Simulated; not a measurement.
# Ca2Pt2Ga2, PBE: a self-consistent calculation at fixed positions

Program: an electronic-structure code (development build), plane waves with its own PAW datasets. The cell is disordered. It was generated, and needn't be a real material.

## Input

Lengths are in Å, energies in eV and positions fractional. Keys for the starting density, mixing and convergence are left out.

```yaml
crystal:
  lattice:
    - [4.461669, -0.425443, 0.439156]
    - [-0.244233, 6.129684, -0.386327]
    - [-1.109563, -0.205382, 5.285773]
  atoms:
    - { symbol: Ca, position: [0.04264, 0.774868, 0.389654] }
    - { symbol: Ca, position: [0.488141, 0.807185, 0.938499] }
    - { symbol: Pt, position: [0.040803, 0.167321, 0.049041] }
    - { symbol: Pt, position: [0.989591, 0.25767, 0.550087] }
    - { symbol: Ga, position: [0.530524, 0.27747, 0.820907] }
    - { symbol: Ga, position: [0.479215, 0.454524, 0.360674] }
kpoints:
  mp_grid: { grid: [4, 3, 4], shift: [0.5, 0.0, 0.5] }
magnetization:
  spin_polarized: false
scf:
  occupations: { method: fermi_dirac }
  lower_state_search: "off"
hamiltonian:
  pseudopotentials: { kind: paw }
  xc: pbe
basis:
  ecutwfc: 420
```

## Result

- Free energy: -36248.3486 eV per cell, -6041.3914 eV per atom (its zero depends on the PAW datasets)
- Energy extrapolated to zero smearing: -36248.2963 eV per cell
- Valence electrons: 82
- k-points at the start of the run: 24
- Spin: not polarised

Electrons near each atom are the smooth valence density's integral over a sphere (radii in Å: Ca 1.40, Pt 1.40, Ga 1.40). The spheres may overlap, only waves up to 11 Å⁻¹ are summed, and the values aren't ionic charges.

| Atom | Electrons |
|---|---|
| Ca 1 | 8.44 |
| Ca 2 | 8.42 |
| Pt 3 | 16.87 |
| Pt 4 | 16.87 |
| Ga 5 | 12.00 |
| Ga 6 | 11.94 |

Long-wave Fourier components of the smooth valence density, as the integral over the cell of the density times exp(-iG·r), in electrons:

| h k l | d, Å | Re | Im |
|---|---|---|---|
| 0 1 0 | 6.051 | -1.87 | -28.5 |
| 0 0 1 | 5.344 | -1.14 | -0.55 |
| 1 0 0 | 4.428 | 6.42 | -4.39 |
| 0 1 -1 | 4.238 | 4.71 | -4.26 |
| 1 -1 0 | 3.861 | 14.2 | 10.1 |
| 0 1 1 | 3.808 | 23.1 | 3.76 |
| 1 0 -1 | 3.628 | -4.08 | 5.99 |
| 1 1 0 | 3.341 | 16.3 | -10.9 |
| 1 0 1 | 3.226 | -12.7 | -7.95 |
| 1 -1 -1 | 3.183 | 0.52 | 13.8 |
| 1 -1 1 | 3.079 | 1.63 | -7.28 |
| 1 1 -1 | 3.044 | -5.20 | -0.84 |
| 0 2 0 | 3.026 | -26.5 | 4.93 |
| 0 2 -1 | 2.763 | -0.98 | 3.94 |

This state isn't known to be the ground state.
